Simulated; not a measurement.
# Ir2Pd2O4, r2SCAN +U with spin-orbit coupling: a self-consistent calculation at fixed positions

Program: an electronic-structure code (development build), plane waves with its own PAW datasets. The cell is a known structure type with other elements put in, at an estimated volume. It was generated, and needn't be a real material.

## Input

Lengths are in Å, energies in eV and positions fractional. Keys for the starting density, mixing and convergence are left out.

```yaml
crystal:
  lattice:
    - [0.0, 0.0, 4.198273]
    - [4.261337, -2.460855, 2.099137]
    - [4.261337, 2.460855, -2.099137]
  atoms:
    - { symbol: Ir, position: [0.0247, 0.75, 0.25], spin: 1, spin_axis: [0.79653, 0.45998, -0.39237] }
    - { symbol: Ir, position: [0.9753, 0.25, 0.75], spin: -1, spin_axis: [0.79653, 0.45998, -0.39237] }
    - { symbol: Pd, position: [0.5, 0.0, 0.5], spin: 1, spin_axis: [0.79653, 0.45998, -0.39237] }
    - { symbol: Pd, position: [0.5, 0.5, 0.0], spin: -1, spin_axis: [0.79653, 0.45998, -0.39237] }
    - { symbol: O, position: [0.0, 0.354, 0.354] }
    - { symbol: O, position: [0.5, 0.146, 0.146] }
    - { symbol: O, position: [0.0, 0.646, 0.646] }
    - { symbol: O, position: [0.5, 0.854, 0.854] }
kpoints:
  mp_grid: { grid: [6, 4, 4], shift: [0.0, 0.5, 0.5] }
magnetization:
  noncollinear: true
  spin_orbit: true
scf:
  occupations: { method: fermi_dirac }
hamiltonian:
  pseudopotentials: { kind: paw_fr }
  xc: r2scan
  hubbard:
    projectors: all-electron-ortho-atomic
    sites: [{ species: Pd, l: d, u_eff: 1.51 }]
basis:
  ecutwfc: 500
```

## Result

- Free energy: -40064.5967 eV per cell, -5008.0746 eV per atom (its zero depends on the PAW datasets)
- Energy extrapolated to zero smearing: -40064.5494 eV per cell
- Valence electrons: 94
- k-points at the start of the run: 96
- Spin: spinor wavefunctions
- Total spin moment of the cell: about (0.0, 0.0, 0.0) μB

Electrons near each atom are the smooth valence density's integral over a sphere (radii in Å: Ir 1.40, Pd 1.40, O 0.95). The spheres may overlap, only waves up to 11 Å⁻¹ are summed, and the values aren't ionic charges. The spin moments are the program's own, under a smooth weight round each atom that overlaps its neighbours', so an atom can show some of a neighbour's spin and they needn't add up to the total.

| Atom | Electrons | Spin moment (x, y, z), μB |
|---|---|---|
| Ir 1 | 15.93 | 0.62, 0.36, -0.30 |
| Ir 2 | 15.93 | -0.62, -0.36, 0.30 |
| Pd 3 | 18.71 | 0.00, 0.00, 0.00 |
| Pd 4 | 18.71 | 0.00, 0.00, 0.00 |
| O 5 | 5.93 | 0.00, 0.00, 0.01 |
| O 6 | 5.93 | 0.00, 0.00, -0.01 |
| O 7 | 5.93 | 0.00, 0.00, -0.01 |
| O 8 | 5.93 | 0.00, 0.00, 0.01 |

Eigenvalues of the Hubbard occupation matrices (spin and orbital together):

- Pd 3 4d: 0.51 0.51 0.84 0.84 0.97 0.97 0.98 0.98 0.98 0.98
- Pd 4 4d: 0.51 0.51 0.84 0.84 0.97 0.97 0.98 0.98 0.98 0.98

Long-wave Fourier components of the smooth valence density, as its integral over the cell times exp(-iG·r), in electrons:

| h k l | d, Å | Re | Im |
|---|---|---|---|
| 0 1 1 | 4.261 | -8.14 | 0.00 |
| 1 0 -1 | 3.766 | -8.02 | 0.00 |
| 1 1 0 | 3.766 | -8.02 | 0.00 |
| 1 1 -1 | 3.194 | 3.58 | 0.00 |
| 1 0 0 | 3.194 | -3.58 | 0.00 |
| 1 0 -2 | 2.556 | -36.4 | 0.00 |
| 1 2 0 | 2.556 | -36.4 | 0.00 |
| 1 1 1 | 2.556 | 36.4 | 0.00 |
| 1 -1 -1 | 2.556 | 36.4 | 0.00 |
| 0 1 -1 | 2.461 | -20.1 | 0.00 |
| 1 2 1 | 2.353 | 15.5 | 0.00 |
| 1 -1 -2 | 2.353 | 15.5 | 0.00 |
| 0 0 2 | 2.131 | 0.05 | 0.00 |
| 0 2 0 | 2.131 | 0.05 | 0.00 |

This state isn't known to be the ground state.
